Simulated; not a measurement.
# Ba2O6Ce2, PBE: a self-consistent calculation at fixed positions

Program: an electronic-structure code (development build), plane waves with its own PAW datasets. The cell matches entry 1521063 of the Crystallography Open Database, at 0.983 times its volume per atom.

## Input

Lengths are in Å, energies in eV and positions fractional. Keys for the starting density, mixing and convergence are left out.

```yaml
crystal:
  lattice:
    - [6.21580004, 0.0, 0.0]
    - [3.09755925, 5.38899543, 0.0]
    - [3.09755925, 1.79234464, 5.08220253]
  atoms:
    - { symbol: Ba, position: [0.25, 0.25, 0.25] }
    - { symbol: Ba, position: [0.75, 0.75, 0.75] }
    - { symbol: O, position: [0.79914, 0.70086, 0.25] }
    - { symbol: O, position: [0.25, 0.79914, 0.70086] }
    - { symbol: O, position: [0.70086, 0.25, 0.79914] }
    - { symbol: O, position: [0.20086, 0.29914, 0.75] }
    - { symbol: O, position: [0.75, 0.20086, 0.29914] }
    - { symbol: O, position: [0.29914, 0.75, 0.20086] }
    - { symbol: Ce, position: [0.0, 0.0, 0.0] }
    - { symbol: Ce, position: [0.5, 0.5, 0.5] }
kpoints:
  mp_grid: { grid: [4, 4, 4], shift: [0.5, 0.5, 0.5] }
magnetization:
  spin_polarized: true
scf:
  occupations: { method: fermi_dirac }
hamiltonian:
  pseudopotentials: { kind: paw }
  xc: pbe
basis:
  ecutwfc: 420
```

## Result

- Free energy: -28471.4807 eV per cell, -2847.1481 eV per atom (its zero depends on the PAW datasets)
- Energy extrapolated to zero smearing: -28471.4807 eV per cell
- Valence electrons: 80
- k-points at the start of the run: 10
- Spin: collinear, with every site's spin moment under 0.01 μB

Electrons near each atom are the smooth valence density's integral over a sphere (radii in Å: Ba 1.40, O 0.95, Ce 1.40). The spheres may overlap, only waves up to 11 Å⁻¹ are summed, and the values aren't ionic charges.

| Atom | Electrons |
|---|---|
| Ba 1 | 7.34 |
| Ba 2 | 7.34 |
| O 3 | 5.66 |
| O 4 | 5.66 |
| O 5 | 5.66 |
| O 6 | 5.66 |
| O 7 | 5.66 |
| O 8 | 5.66 |
| Ce 9 | 9.70 |
| Ce 10 | 9.70 |

Long-wave Fourier components of the smooth valence density, as its integral over the cell times exp(-iG·r), in electrons:

| h k l | d, Å | Re | Im |
|---|---|---|---|
| 0 1 1 | 4.399 | 13.0 | 0.00 |
| 1 0 1 | 4.399 | 13.0 | 0.00 |
| 1 1 0 | 4.399 | 13.0 | 0.00 |
| 0 1 -1 | 3.113 | 6.89 | 0.00 |
| 1 0 -1 | 3.113 | 6.89 | 0.00 |
| 1 -1 0 | 3.113 | 6.89 | 0.00 |
| 1 1 2 | 3.108 | 8.61 | 0.00 |
| 1 2 1 | 3.108 | 8.61 | 0.00 |
| 2 1 1 | 3.108 | 8.61 | 0.00 |
| 0 1 2 | 2.653 | 9.90 | 0.00 |
| 0 2 1 | 2.653 | -9.90 | 0.00 |
| 1 0 2 | 2.653 | -9.90 | 0.00 |
| 1 2 0 | 2.653 | 9.90 | 0.00 |
| 2 0 1 | 2.653 | 9.90 | 0.00 |

This state isn't known to be the ground state. An open f shell has many self-consistent states, and a run often ends in a higher one.
